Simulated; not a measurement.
# Se4Sn2, r2SCAN: a self-consistent calculation at fixed positions

Program: an electronic-structure code (development build), plane waves with its own PAW datasets. The cell is a known structure type with other elements put in, then strained and with its atoms displaced. It was generated, and needn't be a real material.

## Input

Lengths are in Å, energies in eV and positions fractional. Keys for the starting density, mixing and convergence are left out.

```yaml
crystal:
  lattice:
    - [5.124814, 0.065971, 0.025634]
    - [-2.505275, 4.368985, 0.024765]
    - [0.031031, 0.052532, 6.230772]
  atoms:
    - { symbol: Se, position: [0.376421, 0.711251, 0.775029] }
    - { symbol: Se, position: [0.607327, 0.304443, 0.271671] }
    - { symbol: Se, position: [0.987911, 0.952111, 0.995815] }
    - { symbol: Se, position: [0.000134, 0.052912, 0.506209] }
    - { symbol: Sn, position: [0.314496, 0.657021, 0.254894] }
    - { symbol: Sn, position: [0.614696, 0.305494, 0.715616] }
kpoints:
  mp_grid: { grid: [4, 4, 3], shift: [0.0, 0.0, 0.0] }
magnetization:
  spin_polarized: false
scf:
  occupations: { method: cold, width: 0.0216 }
  lower_state_search: "off"
hamiltonian:
  pseudopotentials: { kind: paw }
  xc: r2scan
basis:
  ecutwfc: 500
```

## Result

- Free energy: -33988.6672 eV per cell, -5664.7779 eV per atom (its zero depends on the PAW datasets)
- Energy extrapolated to zero smearing: -33988.6673 eV per cell
- Valence electrons: 92
- k-points at the start of the run: 26
- Spin: not polarised

Electrons near each atom are the smooth valence density's integral over a sphere (radii in Å: Se 1.40, Sn 1.40). The spheres may overlap, only waves up to 11 Å⁻¹ are summed, and the values aren't ionic charges.

| Atom | Electrons |
|---|---|
| Se 1 | 14.91 |
| Se 2 | 14.92 |
| Se 3 | 14.78 |
| Se 4 | 14.85 |
| Sn 5 | 11.98 |
| Sn 6 | 12.06 |

Long-wave Fourier components of the smooth valence density, as its integral over the cell times exp(-iG·r), in electrons:

| h k l | d, Å | Re | Im |
|---|---|---|---|
| 0 0 1 | 6.230 | -2.62 | 0.63 |
| 1 0 0 | 4.478 | -5.29 | -2.72 |
| 0 1 0 | 4.400 | 8.08 | -1.14 |
| 1 -1 0 | 4.379 | 4.79 | -0.77 |
| 1 0 1 | 3.666 | 2.79 | -4.04 |
| 0 1 1 | 3.623 | -5.45 | 16.4 |
| 1 0 -1 | 3.607 | 0.20 | -0.94 |
| 1 -1 -1 | 3.583 | 6.26 | -2.22 |
| 1 -1 1 | 3.582 | -4.66 | -1.43 |
| 0 1 -1 | 3.566 | 7.54 | 8.59 |
| 0 0 2 | 3.115 | -14.9 | 3.16 |
| 1 0 2 | 2.578 | 43.8 | 1.16 |
| 1 1 0 | 2.575 | 47.8 | 5.03 |
| 0 1 2 | 2.563 | 25.8 | -1.41 |

This state isn't known to be the ground state.
